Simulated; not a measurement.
# Te6Zr2, PBE: a self-consistent calculation at fixed positions

Program: an electronic-structure code (development build), plane waves with its own PAW datasets. The cell is a crystal's, with a point defect. It was generated, and needn't be a real material.

## Input

Lengths are in Å, energies in eV and positions fractional. Keys for the starting density, mixing and convergence are left out.

```yaml
crystal:
  lattice:
    - [5.874745, 0.070282, -0.069273]
    - [0.046813, 3.839836, -0.026816]
    - [-1.506839, -0.084968, 9.608408]
  atoms:
    - { symbol: Te, position: [0.797754, 0.267453, 0.566004] }
    - { symbol: Te, position: [0.213369, 0.777413, 0.463812] }
    - { symbol: Te, position: [0.446359, 0.232893, 0.164392] }
    - { symbol: Te, position: [0.548045, 0.684729, 0.790933] }
    - { symbol: Te, position: [0.874049, 0.175814, 0.153131] }
    - { symbol: Zr, position: [0.063884, 0.695689, 0.82243] }
    - { symbol: Te, position: [0.299828, 0.233685, 0.701098] }
    - { symbol: Zr, position: [0.747849, 0.695809, 0.335321] }
kpoints:
  mp_grid: { grid: [3, 5, 2], shift: [0.5, 0.5, 0.5] }
magnetization:
  spin_polarized: false
scf:
  occupations: { method: fermi_dirac }
  lower_state_search: "off"
hamiltonian:
  pseudopotentials: { kind: paw }
  xc: pbe
basis:
  ecutwfc: 420
```

## Result

- Free energy: -50243.8346 eV per cell, -6280.4793 eV per atom (its zero depends on the PAW datasets)
- Energy extrapolated to zero smearing: -50243.7257 eV per cell
- Valence electrons: 120
- k-points at the start of the run: 15
- Spin: not polarised

Electrons near each atom are the smooth valence density's integral over a sphere (radii in Å: Te 1.40, Zr 1.40). The spheres may overlap, only waves up to 11 Å⁻¹ are summed, and the values aren't ionic charges.

| Atom | Electrons |
|---|---|
| Te 1 | 14.23 |
| Te 2 | 14.15 |
| Te 3 | 14.23 |
| Te 4 | 14.53 |
| Te 5 | 14.30 |
| Zr 6 | 10.07 |
| Te 7 | 14.66 |
| Zr 8 | 10.16 |

Long-wave Fourier components of the smooth valence density, as the integral over the cell of the density times exp(-iG·r), in electrons:

| h k l | d, Å | Re | Im |
|---|---|---|---|
| 0 0 1 | 9.589 | -13.7 | 6.64 |
| 1 0 0 | 5.792 | -4.60 | 1.94 |
| 1 0 -1 | 5.369 | -21.2 | 6.95 |
| 0 0 2 | 4.795 | -21.3 | -13.2 |
| 1 0 1 | 4.629 | 8.71 | -1.61 |
| 1 0 -2 | 4.038 | 10.1 | -2.31 |
| 0 1 0 | 3.839 | -1.48 | -8.10 |
| 0 1 -1 | 3.581 | 11.4 | 2.77 |
| 0 1 1 | 3.547 | -8.45 | -15.3 |
| 1 0 2 | 3.424 | 18.4 | 2.95 |
| 1 1 0 | 3.232 | 10.0 | -1.22 |
| 0 0 3 | 3.196 | -29.3 | -14.4 |
| 1 -1 0 | 3.168 | -2.52 | -5.31 |
| 1 1 -1 | 3.164 | -15.2 | 11.8 |

This state isn't known to be the ground state.
